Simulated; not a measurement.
# NF3, LDA: a self-consistent calculation at fixed positions

Program: an electronic-structure code (development build), plane waves with its own PAW datasets. The system is an isolated atom, molecule or cluster in a periodic box.

## Input

Lengths are in Å, energies in eV and positions fractional. Keys for the starting density, mixing and convergence are left out.

```yaml
crystal:
  lattice:
    - [10.394154, 0.0, 0.0]
    - [0.0, 9.327761, 0.0]
    - [0.0, 0.0, 10.630071]
  atoms:
    - { symbol: "N", position: [0.512372664, 0.541562028, 0.498345985] }
    - { symbol: F, position: [0.411404328, 0.458437972, 0.513880281] }
    - { symbol: F, position: [0.588595672, 0.501016389, 0.597726145] }
    - { symbol: F, position: [0.577982331, 0.50048149, 0.402273855] }
kpoints:
  mp_grid: { grid: [1, 1, 1], shift: [0.0, 0.0, 0.0] }
magnetization:
  spin_polarized: false
scf:
  occupations: { method: gaussian, width: 0.069 }
  lower_state_search: "off"
hamiltonian:
  pseudopotentials: { kind: paw }
  xc: lda
basis:
  ecutwfc: 420
```

## Result

- Free energy: -2748.0694 eV per cell, -687.0174 eV per atom (its zero depends on the PAW datasets)
- Energy extrapolated to zero smearing: -2748.0694 eV per cell
- Valence electrons: 26
- k-points at the start of the run: 1
- Spin: not polarised

Electrons near each atom are the smooth valence density's integral over a sphere (radii in Å: N 1.02, F 0.96). The spheres may overlap, only waves up to 11 Å⁻¹ are summed, and the values aren't ionic charges.

| Atom | Electrons |
|---|---|
| N 1 | 6.15 |
| F 2 | 6.86 |
| F 3 | 6.79 |
| F 4 | 6.91 |

Long-wave Fourier components of the smooth valence density, as its integral over the cell times exp(-iG·r), in electrons:

| h k l | d, Å | Re | Im |
|---|---|---|---|
| 0 0 1 | 10.630 | -22.8 | 0.59 |
| 1 0 0 | 10.394 | -22.4 | 3.59 |
| 0 1 0 | 9.328 | -24.7 | -0.45 |
| 1 0 1 | 7.432 | 19.7 | -2.65 |
| 1 0 -1 | 7.432 | 19.6 | -1.93 |
| 0 1 1 | 7.011 | 21.7 | -0.10 |
| 0 1 -1 | 7.011 | 21.4 | 1.01 |
| 1 1 0 | 6.942 | 20.2 | -3.37 |
| 1 -1 0 | 6.942 | 22.2 | -3.79 |
| 1 1 1 | 5.812 | -17.8 | 2.35 |
| 1 1 -1 | 5.812 | -17.4 | 1.85 |
| 1 -1 1 | 5.812 | -19.5 | 2.95 |
| 1 -1 -1 | 5.812 | -19.6 | 2.12 |
| 0 0 2 | 5.315 | 14.7 | -1.08 |

This state isn't known to be the ground state.
